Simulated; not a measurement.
# Sb4I4Se4, PBE: a self-consistent calculation at fixed positions

Program: an electronic-structure code (development build), plane waves with its own PAW datasets. The cell is a known structure type with other elements put in, then strained and with its atoms displaced. It was generated, and needn't be a real material.

## Input

Lengths are in Å, energies in eV and positions fractional. Keys for the starting density, mixing and convergence are left out.

```yaml
crystal:
  lattice:
    - [8.735601, 0.202591, -0.164088]
    - [0.098317, 4.171776, 0.02138]
    - [-0.199509, 0.053566, 10.330556]
  atoms:
    - { symbol: Sb, position: [0.870369, 0.24071, 0.377327] }
    - { symbol: Sb, position: [0.625874, 0.741226, 0.874872] }
    - { symbol: Sb, position: [0.364578, 0.264089, 0.12397] }
    - { symbol: Sb, position: [0.131054, 0.753292, 0.626417] }
    - { symbol: I, position: [0.014932, 0.759023, 0.172343] }
    - { symbol: I, position: [0.491533, 0.271164, 0.683187] }
    - { symbol: I, position: [0.505818, 0.751956, 0.326372] }
    - { symbol: I, position: [0.991183, 0.252072, 0.831858] }
    - { symbol: Se, position: [0.175157, 0.259781, 0.450572] }
    - { symbol: Se, position: [0.331936, 0.759888, 0.947536] }
    - { symbol: Se, position: [0.666363, 0.23582, 0.053529] }
    - { symbol: Se, position: [0.829162, 0.758107, 0.55485] }
kpoints:
  mp_grid: { grid: [2, 4, 2], shift: [0.0, 0.0, 0.0] }
magnetization:
  spin_polarized: false
scf:
  occupations: { method: fermi_dirac }
  lower_state_search: "off"
hamiltonian:
  pseudopotentials: { kind: paw }
  xc: pbe
basis:
  ecutwfc: 420
```

## Result

- Free energy: -77869.3118 eV per cell, -6489.1093 eV per atom (its zero depends on the PAW datasets)
- Energy extrapolated to zero smearing: -77869.3108 eV per cell
- Valence electrons: 192
- k-points at the start of the run: 12
- Spin: not polarised

Electrons near each atom are the smooth valence density's integral over a sphere (radii in Å: Sb 1.40, I 1.40, Se 1.40). The spheres may overlap, only waves up to 11 Å⁻¹ are summed, and the values aren't ionic charges.

| Atom | Electrons |
|---|---|
| Sb 1 | 12.84 |
| Sb 2 | 12.89 |
| Sb 3 | 12.85 |
| Sb 4 | 12.85 |
| I 5 | 15.05 |
| I 6 | 15.08 |
| I 7 | 15.07 |
| I 8 | 15.06 |
| Se 9 | 14.91 |
| Se 10 | 14.96 |
| Se 11 | 14.93 |
| Se 12 | 14.91 |

Long-wave Fourier components of the smooth valence density, as its integral over the cell times exp(-iG·r), in electrons:

| h k l | d, Å | Re | Im |
|---|---|---|---|
| 0 0 1 | 10.325 | 1.47 | 0.92 |
| 1 0 0 | 8.723 | -0.96 | -1.78 |
| 1 0 -1 | 6.793 | -23.6 | -0.02 |
| 1 0 1 | 6.541 | -25.0 | -0.92 |
| 0 0 2 | 5.162 | 11.4 | 0.56 |
| 1 0 -2 | 4.519 | 8.80 | 1.42 |
| 1 0 2 | 4.370 | -5.44 | -1.37 |
| 2 0 0 | 4.362 | 20.5 | -0.41 |
| 0 1 0 | 4.168 | 0.12 | 0.17 |
| 2 0 -1 | 4.074 | -8.57 | -2.02 |
| 2 0 1 | 3.964 | 13.3 | -0.18 |
| 0 1 1 | 3.881 | -1.31 | -2.73 |
| 0 1 -1 | 3.849 | 3.52 | 1.35 |
| 1 1 0 | 3.832 | 2.85 | 1.79 |

This state isn't known to be the ground state.
